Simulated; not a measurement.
# Hg2Mn2, LDA: a self-consistent calculation at fixed positions

Program: an electronic-structure code (development build), plane waves with its own PAW datasets. The cell is a known structure type with other elements put in, at an estimated volume, with no exact symmetry. It was generated, and needn't be a real material.

## Input

Lengths are in Å, energies in eV and positions fractional. Keys for the starting density, mixing and convergence are left out.

```yaml
crystal:
  lattice:
    - [3.145323, -0.115572, -0.001704]
    - [-0.115572, 3.282342, -0.043949]
    - [-0.003432, -0.088568, 6.66476]
  atoms:
    - { symbol: Hg, position: [0.995991, 0.987361, 0.494856] }
    - { symbol: Mn, position: [0.55441, 0.528032, 0.270872], spin: 3.83, spin_axis: [0.0, 0.0, 1.0] }
    - { symbol: Hg, position: [0.995991, 0.987361, 0.994856] }
    - { symbol: Mn, position: [0.55441, 0.528032, 0.770872], spin: 3.83, spin_axis: [0.86603, 0.0, 0.5] }
kpoints:
  mp_grid: { grid: [6, 6, 3], shift: [0.0, 0.5, 0.0] }
magnetization:
  noncollinear: true
  spin_orbit: false
scf:
  occupations: { method: fermi_dirac, width: 0.1058 }
hamiltonian:
  pseudopotentials: { kind: paw }
  xc: lda
basis:
  ecutwfc: 420
```

## Result

The moments were held by a constraint that the input above leaves out: spin_locking {"lock_directions": true}.

- Free energy: -34725.0676 eV per cell, -8681.2669 eV per atom (its zero depends on the PAW datasets)
- Energy extrapolated to zero smearing: -34725.0037 eV per cell
- Valence electrons: 70
- k-points at the start of the run: 54
- Spin: spinor wavefunctions
- Total spin moment of the cell: about (3.1, 0.0, 5.3) μB

Electrons near each atom are the smooth valence density's integral over a sphere (radii in Å: Hg 1.40, Mn 1.40). The spheres may overlap, only waves up to 11 Å⁻¹ are summed, and the values aren't ionic charges. The spin moments are the program's own, under a smooth weight round each atom that overlaps its neighbours', so an atom can show some of a neighbour's spin and they needn't add up to the total.

| Atom | Electrons | Spin moment (x, y, z), μB |
|---|---|---|
| Hg 1 | 18.81 | 0.00, 0.00, 0.04 |
| Mn 2 | 14.27 | -0.01, 0.00, 3.26 |
| Hg 3 | 18.81 | 0.03, 0.00, 0.02 |
| Mn 4 | 14.27 | 2.83, 0.00, 1.62 |

Long-wave Fourier components of the smooth valence density, as its integral over the cell times exp(-iG·r), in electrons:

| h k l | d, Å | Re | Im |
|---|---|---|---|
| 0 0 2 | 3.332 | 5.73 | 7.51 |
| 0 1 0 | 3.275 | 5.16 | 6.00 |
| 1 0 0 | 3.139 | 5.83 | 7.85 |
| 0 1 -2 | 2.367 | 37.0 | 1.80 |
| 1 -1 0 | 2.352 | 36.5 | -3.93 |
| 0 1 2 | 2.305 | 34.2 | -4.56 |
| 1 0 -2 | 2.288 | 35.7 | -2.09 |
| 1 0 2 | 2.282 | 32.5 | -7.97 |
| 1 1 0 | 2.189 | 31.7 | -6.25 |
| 1 -1 2 | 1.938 | 1.33 | 6.24 |
| 1 -1 -2 | 1.906 | -0.18 | -3.09 |
| 1 1 -2 | 1.846 | 0.02 | 4.07 |
| 1 1 2 | 1.813 | 3.16 | 11.7 |
| 0 0 4 | 1.666 | 21.5 | -4.72 |
